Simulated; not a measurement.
# Ag2O2Pd, PBE: a self-consistent calculation at fixed positions

Program: an electronic-structure code (development build), plane waves with its own PAW datasets. The cell is a crystal's, with a point defect. It was generated, and needn't be a real material.

## Input

Lengths are in Å, energies in eV and positions fractional. Keys for the starting density, mixing and convergence are left out.

```yaml
crystal:
  lattice:
    - [0.011754, 3.019499, -0.022368]
    - [4.580603, 0.017799, -0.010774]
    - [2.307883, 1.555448, -5.056283]
  atoms:
    - { symbol: Ag, position: [0.010884, 0.984966, 0.014271] }
    - { symbol: O, position: [0.364867, 0.858574, 0.279841] }
    - { symbol: O, position: [0.615238, 0.116272, 0.759416] }
    - { symbol: Pd, position: [0.359097, 0.373052, 0.264687] }
    - { symbol: Ag, position: [0.656119, 0.658289, 0.721612] }
kpoints:
  mp_grid: { grid: [6, 4, 4], shift: [0.0, 0.0, 0.5] }
magnetization:
  spin_polarized: false
scf:
  occupations: { method: fermi_dirac }
  lower_state_search: "off"
hamiltonian:
  pseudopotentials: { kind: paw }
  xc: pbe
basis:
  ecutwfc: 420
```

## Result

- Free energy: -23282.8045 eV per cell, -4656.5609 eV per atom (its zero depends on the PAW datasets)
- Energy extrapolated to zero smearing: -23282.7657 eV per cell
- Valence electrons: 68
- k-points at the start of the run: 48
- Spin: not polarised

Electrons near each atom are the smooth valence density's integral over a sphere (radii in Å: Ag 1.40, O 0.95, Pd 1.40). The spheres may overlap, only waves up to 11 Å⁻¹ are summed, and the values aren't ionic charges.

| Atom | Electrons |
|---|---|
| Ag 1 | 18.68 |
| O 2 | 5.58 |
| O 3 | 5.61 |
| Pd 4 | 17.07 |
| Ag 5 | 17.97 |

Long-wave Fourier components of the smooth valence density, as its integral over the cell times exp(-iG·r), in electrons:

| h k l | d, Å | Re | Im |
|---|---|---|---|
| 0 0 1 | 5.039 | 11.1 | -0.58 |
| 0 1 1 | 4.177 | 1.68 | 0.23 |
| 0 1 0 | 4.163 | 3.77 | 4.48 |
| 1 0 1 | 2.904 | -10.5 | -2.23 |
| 1 0 0 | 2.881 | -7.81 | 0.30 |
| 0 1 2 | 2.715 | 23.3 | -0.70 |
| 0 1 -1 | 2.703 | 24.2 | -1.36 |
| 1 1 1 | 2.530 | 23.9 | -3.09 |
| 0 0 2 | 2.520 | -16.7 | -2.10 |
| 1 -1 0 | 2.512 | 23.8 | -0.61 |
| 0 2 1 | 2.290 | 35.5 | -1.80 |
| 1 1 2 | 2.275 | 10.3 | -0.58 |
| 1 0 2 | 2.262 | 29.5 | -3.48 |
| 1 -1 1 | 2.257 | 8.15 | -1.71 |

This state isn't known to be the ground state.
